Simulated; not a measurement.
# Cd2Cu2F8, RPBE: a self-consistent calculation at fixed positions

Program: an electronic-structure code (development build), plane waves with its own PAW datasets. The cell matches entry 4030528 of the Crystallography Open Database, at 1.023 times its volume per atom.

## Input

Lengths are in Å, energies in eV and positions fractional. Keys for the starting density, mixing and convergence are left out.

```yaml
crystal:
  lattice:
    - [-2.68463425, 2.68463425, 5.19996724]
    - [2.68463425, -2.68463425, 5.19996724]
    - [2.68463425, 2.68463425, -5.19996724]
  atoms:
    - { symbol: Cd, position: [0.25, 0.25, 0.0] }
    - { symbol: Cd, position: [0.75, 0.75, 0.0] }
    - { symbol: Cu, position: [0.5, 0.0, 0.5] }
    - { symbol: Cu, position: [0.0, 0.5, 0.5] }
    - { symbol: F, position: [0.8101, 0.3101, 0.8662] }
    - { symbol: F, position: [0.3101, 0.4439, 0.5] }
    - { symbol: F, position: [0.4439, 0.9439, 0.1338] }
    - { symbol: F, position: [0.9439, 0.8101, 0.5] }
    - { symbol: F, position: [0.6899, 0.5561, 0.5] }
    - { symbol: F, position: [0.1899, 0.6899, 0.1338] }
    - { symbol: F, position: [0.0561, 0.1899, 0.5] }
    - { symbol: F, position: [0.5561, 0.0561, 0.8662] }
kpoints:
  mp_grid: { grid: [4, 4, 5], shift: [0.5, 0.5, 0.5] }
magnetization:
  spin_polarized: false
scf:
  occupations: { method: gaussian, width: 0.0146 }
  lower_state_search: "off"
hamiltonian:
  pseudopotentials: { kind: paw }
  xc: rpbe
basis:
  ecutwfc: 420
```

## Result

- Free energy: -36268.7397 eV per cell, -3022.3950 eV per atom (its zero depends on the PAW datasets)
- Energy extrapolated to zero smearing: -36268.7379 eV per cell
- Valence electrons: 134
- k-points at the start of the run: 26
- Spin: not polarised

Electrons near each atom are the smooth valence density's integral over a sphere (radii in Å: Cd 1.40, Cu 1.40, F 0.96). The spheres may overlap, only waves up to 11 Å⁻¹ are summed, and the values aren't ionic charges.

| Atom | Electrons |
|---|---|
| Cd 1 | 18.55 |
| Cd 2 | 18.55 |
| Cu 3 | 18.86 |
| Cu 4 | 18.86 |
| F 5 | 6.71 |
| F 6 | 6.71 |
| F 7 | 6.71 |
| F 8 | 6.71 |
| F 9 | 6.71 |
| F 10 | 6.71 |
| F 11 | 6.71 |
| F 12 | 6.71 |

Long-wave Fourier components of the smooth valence density, as its integral over the cell times exp(-iG·r), in electrons:

| h k l | d, Å | Re | Im |
|---|---|---|---|
| 1 1 -1 | 5.200 | -1.47 | 0.00 |
| 0 0 1 | 3.797 | -9.04 | 0.00 |
| 1 -1 0 | 3.797 | -9.04 | 0.00 |
| 0 2 -1 | 3.066 | -56.2 | 0.00 |
| 1 1 0 | 3.066 | -56.2 | 0.00 |
| 1 1 -2 | 3.066 | -56.2 | 0.00 |
| 2 0 -1 | 3.066 | -56.2 | 0.00 |
| 1 -1 1 | 2.685 | 24.8 | 0.00 |
| 1 -1 -1 | 2.685 | 24.8 | 0.00 |
| 2 2 -2 | 2.600 | 11.1 | 0.00 |
| 0 2 0 | 2.385 | 3.62 | 0.00 |
| 0 2 -2 | 2.385 | 3.62 | 0.00 |
| 2 0 0 | 2.385 | 3.62 | 0.00 |
| 2 0 -2 | 2.385 | 3.62 | 0.00 |

This state isn't known to be the ground state.
